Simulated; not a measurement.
# Sr2Ga2H2Si2, a composed functional: a self-consistent calculation at fixed positions

Program: an electronic-structure code (development build), plane waves with its own PAW datasets. The cell is disordered. It was generated, and needn't be a real material.

## Input

Lengths are in Å, energies in eV and positions fractional. Keys for the starting density, mixing and convergence are left out.

```yaml
crystal:
  lattice:
    - [5.342204, 0.472203, 0.918509]
    - [0.446236, 5.135809, 0.530343]
    - [-0.384863, 0.868004, 6.128091]
  atoms:
    - { symbol: Sr, position: [0.89376, 0.229927, 0.482073] }
    - { symbol: Sr, position: [0.636044, 0.000237, 0.0718] }
    - { symbol: Ga, position: [0.190392, 0.84292, 0.87348] }
    - { symbol: Ga, position: [0.353568, 0.507293, 0.249713] }
    - { symbol: H, position: [0.185085, 0.4249, 0.996071] }
    - { symbol: H, position: [0.297008, 0.781967, 0.553954] }
    - { symbol: Si, position: [0.344394, 0.334265, 0.67825] }
    - { symbol: Si, position: [0.637828, 0.581302, 0.802084] }
kpoints:
  mp_grid: { grid: [4, 4, 3], shift: [0.0, 0.0, 0.0] }
magnetization:
  spin_polarized: false
scf:
  occupations: { method: tetrahedron }
  lower_state_search: "off"
hamiltonian:
  pseudopotentials: { kind: paw }
  xc:
    exchange: { pbe: { weight: 1.0, kappa: 1.245, mu: 0.2381 } }
    correlation: pbe
basis:
  ecutwfc: 420
```

## Result

- Free energy: -16026.0726 eV per cell, -2003.2591 eV per atom (its zero depends on the PAW datasets)
- Valence electrons: 56
- k-points at the start of the run: 26
- Spin: not polarised

Electrons near each atom are the smooth valence density's integral over a sphere (radii in Å: Sr 1.40, Ga 1.40, H 0.66, Si 1.40). The spheres may overlap, only waves up to 11 Å⁻¹ are summed, and the values aren't ionic charges.

| Atom | Electrons |
|---|---|
| Sr 1 | 8.09 |
| Sr 2 | 8.15 |
| Ga 3 | 11.99 |
| Ga 4 | 11.96 |
| H 5 | 0.57 |
| H 6 | 0.55 |
| Si 7 | 3.19 |
| Si 8 | 3.17 |

Long-wave Fourier components of the smooth valence density, as its integral over the cell times exp(-iG·r), in electrons:

| h k l | d, Å | Re | Im |
|---|---|---|---|
| 0 0 1 | 6.010 | 7.23 | -1.71 |
| 1 0 0 | 5.328 | -4.98 | -11.3 |
| 0 1 0 | 4.968 | -1.13 | 2.27 |
| 0 1 1 | 4.319 | 1.97 | 21.9 |
| 1 0 1 | 4.150 | -4.06 | 2.93 |
| 1 1 0 | 3.978 | 16.7 | 5.99 |
| 1 0 -1 | 3.842 | -6.06 | -13.1 |
| 1 1 1 | 3.741 | 9.71 | 7.62 |
| 0 1 -1 | 3.476 | 12.8 | 1.46 |
| 1 -1 0 | 3.366 | -4.17 | 8.47 |
| 1 -1 -1 | 3.068 | -18.8 | 0.02 |
| 1 1 -1 | 3.011 | -10.3 | 3.66 |
| 0 0 2 | 3.005 | -2.06 | 5.74 |
| 0 1 2 | 2.862 | 5.56 | -2.97 |

This state isn't known to be the ground state.
